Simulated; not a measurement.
# La4Sb4Au4, r2SCAN with spin-orbit coupling: a self-consistent calculation at fixed positions

Program: an electronic-structure code (development build), plane waves with its own PAW datasets. The cell matches entry 4123309 of the Crystallography Open Database, at 0.978 times its volume per atom.

## Input

Lengths are in Å, energies in eV and positions fractional. Keys for the starting density, mixing and convergence are left out.

```yaml
crystal:
  lattice:
    - [2.301878, 3.986974, 0.0]
    - [-2.301888, 3.986974, 0.0]
    - [0.0, 0.0, 16.705786]
  atoms:
    - { symbol: La, position: [0.0, 0.0, 0.0] }
    - { symbol: La, position: [0.0, 0.0, 0.5] }
    - { symbol: Sb, position: [0.33333, 0.33334, 0.1128] }
    - { symbol: Sb, position: [0.66667, 0.66666, 0.6128] }
    - { symbol: Sb, position: [0.33333, 0.33334, 0.3872] }
    - { symbol: Sb, position: [0.66667, 0.66666, 0.8872] }
    - { symbol: Au, position: [0.33333, 0.33334, 0.65742] }
    - { symbol: Au, position: [0.66667, 0.66666, 0.15742] }
    - { symbol: Au, position: [0.33333, 0.33334, 0.84258] }
    - { symbol: Au, position: [0.66667, 0.66666, 0.34258] }
    - { symbol: La, position: [0.0, 0.0, 0.25] }
    - { symbol: La, position: [0.0, 0.0, 0.75] }
kpoints:
  mp_grid: { grid: [5, 5, 1], shift: [0.0, 0.0, 0.0] }
magnetization:
  noncollinear: true
  spin_orbit: true
scf:
  occupations: { method: gaussian, width: 0.031 }
hamiltonian:
  pseudopotentials: { kind: paw_fr }
  xc: r2scan
basis:
  ecutwfc: 500
```

## Result

- Free energy: -103523.4587 eV per cell, -8626.9549 eV per atom (its zero depends on the PAW datasets)
- Energy extrapolated to zero smearing: -103523.4583 eV per cell
- Valence electrons: 180
- k-points at the start of the run: 5
- Spin: spinor wavefunctions, with every site's spin moment under 0.01 μB

Electrons near each atom are the smooth valence density's integral over a sphere (radii in Å: La 1.40, Sb 1.40, Au 1.40). The spheres may overlap, only waves up to 11 Å⁻¹ are summed, and the values aren't ionic charges.

| Atom | Electrons |
|---|---|
| La 1 | 8.17 |
| La 2 | 8.17 |
| Sb 3 | 13.29 |
| Sb 4 | 13.29 |
| Sb 5 | 13.29 |
| Sb 6 | 13.29 |
| Au 7 | 18.01 |
| Au 8 | 18.01 |
| Au 9 | 18.01 |
| Au 10 | 18.01 |
| La 11 | 8.24 |
| La 12 | 8.24 |

Long-wave Fourier components of the smooth valence density, as its integral over the cell times exp(-iG·r), in electrons:

| h k l | d, Å | Re | Im |
|---|---|---|---|
| 0 0 2 | 8.353 | -19.8 | 0.00 |
| 0 0 4 | 4.176 | -57.6 | 0.00 |
| 0 1 0 | 3.987 | -27.0 | 0.00 |
| 1 0 0 | 3.987 | -27.0 | 0.00 |
| 1 1 0 | 3.987 | -27.0 | 0.00 |
| 0 1 1 | 3.878 | 16.8 | 0.00 |
| 0 1 -1 | 3.878 | -16.8 | 0.00 |
| 1 0 1 | 3.878 | 16.8 | 0.00 |
| 1 0 -1 | 3.878 | -16.8 | 0.00 |
| 1 1 1 | 3.878 | -16.8 | 0.00 |
| 1 1 -1 | 3.878 | 16.8 | 0.00 |
| 0 1 2 | 3.598 | 7.43 | 0.00 |
| 0 1 -2 | 3.598 | 7.43 | 0.00 |
| 1 0 2 | 3.598 | 7.43 | 0.00 |

This state isn't known to be the ground state.
